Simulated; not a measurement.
# H2Cl2Er2, PBE: a self-consistent calculation at fixed positions

Program: an electronic-structure code (development build), plane waves with its own PAW datasets. The cell is strained, with displaced atoms. It was generated, and needn't be a real material.

## Input

Lengths are in Å, energies in eV and positions fractional. Keys for the starting density, mixing and convergence are left out.

```yaml
crystal:
  lattice:
    - [1.87627, 3.226814, -0.002601]
    - [-1.942243, 3.264904, 0.000657]
    - [-1.928223, 1.098248, 9.168697]
  atoms:
    - { symbol: H, position: [0.248799, 0.542503, 0.596556] }
    - { symbol: H, position: [0.806383, 0.404068, 0.408803] }
    - { symbol: Cl, position: [0.366102, 0.169764, 0.171091] }
    - { symbol: Cl, position: [0.587665, 0.778893, 0.826272] }
    - { symbol: Er, position: [0.167687, 0.721616, 0.357017] }
    - { symbol: Er, position: [0.897, 0.224648, 0.652545] }
kpoints:
  mp_grid: { grid: [6, 6, 2], shift: [0.5, 0.0, 0.0] }
magnetization:
  spin_polarized: false
scf:
  occupations: { method: fermi_dirac }
  lower_state_search: "off"
hamiltonian:
  pseudopotentials: { kind: paw }
  xc: pbe
basis:
  ecutwfc: 420
```

## Result

- Free energy: -26371.0070 eV per cell, -4395.1678 eV per atom (its zero depends on the PAW datasets)
- Energy extrapolated to zero smearing: -26370.4490 eV per cell
- Valence electrons: 60
- k-points at the start of the run: 36
- Spin: not polarised

Electrons near each atom are the smooth valence density's integral over a sphere (radii in Å: H 0.66, Cl 1.28, Er 1.40). The spheres may overlap, only waves up to 11 Å⁻¹ are summed, and the values aren't ionic charges.

| Atom | Electrons |
|---|---|
| H 1 | 0.71 |
| H 2 | 0.71 |
| Cl 3 | 6.26 |
| Cl 4 | 6.28 |
| Er 5 | 20.07 |
| Er 6 | 20.07 |

Long-wave Fourier components of the smooth valence density, as its integral over the cell times exp(-iG·r), in electrons:

| h k l | d, Å | Re | Im |
|---|---|---|---|
| 0 0 1 | 9.167 | -20.3 | 0.82 |
| 0 0 2 | 4.584 | -15.1 | 0.45 |
| 0 1 1 | 3.297 | 20.2 | 2.66 |
| 1 0 0 | 3.239 | 14.0 | -5.00 |
| 0 1 0 | 3.227 | 0.85 | 0.13 |
| 1 1 0 | 3.223 | 16.7 | -2.83 |
| 1 0 -1 | 3.175 | 6.62 | -0.66 |
| 1 1 1 | 3.158 | 1.74 | -0.02 |
| 0 0 3 | 3.056 | 20.6 | -2.68 |
| 0 1 2 | 2.991 | -34.4 | -4.22 |
| 1 0 1 | 2.945 | -33.6 | 5.54 |
| 1 1 -1 | 2.936 | -33.2 | -1.59 |
| 0 1 -1 | 2.841 | -14.1 | -3.16 |
| 1 0 -2 | 2.808 | -17.5 | 4.23 |

This state isn't known to be the ground state.
